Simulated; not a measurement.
# S4CoMo2, PBE +U: a self-consistent calculation at fixed positions

Program: an electronic-structure code (development build), plane waves with its own PAW datasets. The cell is a crystal's, with a point defect. It was generated, and needn't be a real material.

## Input

Lengths are in Å, energies in eV and positions fractional. Keys for the starting density, mixing and convergence are left out.

```yaml
crystal:
  lattice:
    - [-0.007832, 3.213784, -0.047582]
    - [3.665372, -1.690676, 5.155796]
    - [2.856552, 0.068141, -5.154455]
  atoms:
    - { symbol: S, position: [0.98543, 0.98032, 0.983016] }
    - { symbol: S, position: [0.339354, 0.723235, 0.020955] }
    - { symbol: Co, position: [0.629167, 0.272039, 0.978791] }
    - { symbol: S, position: [0.099272, 0.210757, 0.442112] }
    - { symbol: S, position: [0.903435, 0.779406, 0.548464] }
    - { symbol: Mo, position: [0.235339, 0.50769, 0.306165] }
    - { symbol: Mo, position: [0.764869, 0.472939, 0.677777] }
  symmetry: { detect: false, time_reversal: true }
kpoints:
  mp_grid: { grid: [6, 3, 4], shift: [0.5, 0.0, 0.5] }
magnetization:
  spin_polarized: true
scf:
  occupations: { method: fermi_dirac }
  lower_state_search: "off"
hamiltonian:
  pseudopotentials: { kind: paw }
  xc: pbe
  hubbard:
    projectors: all-electron-ortho-atomic
    sites:
      - { species: Co, l: d, u_eff: 2.34 }
      - { species: Mo, l: d, u_eff: 0.72 }
basis:
  ecutwfc: 420
```

## Result

- Free energy: -18642.1816 eV per cell, -2663.1688 eV per atom (its zero depends on the PAW datasets)
- Energy extrapolated to zero smearing: -18642.1115 eV per cell
- Valence electrons: 69
- k-points at the start of the run: 36
- Spin: collinear
- Total spin moment of the cell: about 1.5 μB

Electrons near each atom are the smooth valence density's integral over a sphere (radii in Å: S 1.32, Co 1.39, Mo 1.40). The spheres may overlap, only waves up to 11 Å⁻¹ are summed, and the values aren't ionic charges. The spin moments are the program's own, from other spheres that don't overlap.

| Atom | Electrons | Spin moment, μB |
|---|---|---|
| S 1 | 5.50 | -0.04 |
| S 2 | 5.51 | -0.03 |
| Co 3 | 16.68 | 1.61 |
| S 4 | 5.74 | 0.01 |
| S 5 | 5.70 | -0.01 |
| Mo 6 | 13.09 | 0.02 |
| Mo 7 | 13.12 | -0.03 |

Long-wave Fourier components of the smooth valence density, as the integral over the cell of the density times exp(-iG·r), in electrons:

| h k l | d, Å | Re | Im |
|---|---|---|---|
| 0 1 0 | 5.689 | -19.4 | -11.4 |
| 0 0 1 | 5.319 | 6.57 | 1.14 |
| 0 1 -1 | 5.143 | 6.62 | -10.2 |
| 0 1 1 | 3.250 | 7.74 | -8.77 |
| 0 2 -1 | 3.130 | -9.01 | 4.20 |
| 1 -1 0 | 3.107 | -6.54 | -8.26 |
| 1 0 0 | 3.077 | -1.64 | 7.19 |
| 0 1 -2 | 2.943 | 5.90 | -9.88 |
| 1 -1 1 | 2.849 | 6.50 | -8.68 |
| 0 2 0 | 2.845 | -1.83 | 4.62 |
| 1 0 -1 | 2.792 | 3.98 | 7.13 |
| 0 0 2 | 2.659 | 9.52 | 2.23 |
| 0 2 -2 | 2.571 | -23.9 | 4.62 |
| 1 0 1 | 2.551 | -24.0 | 5.52 |

This state isn't known to be the ground state.
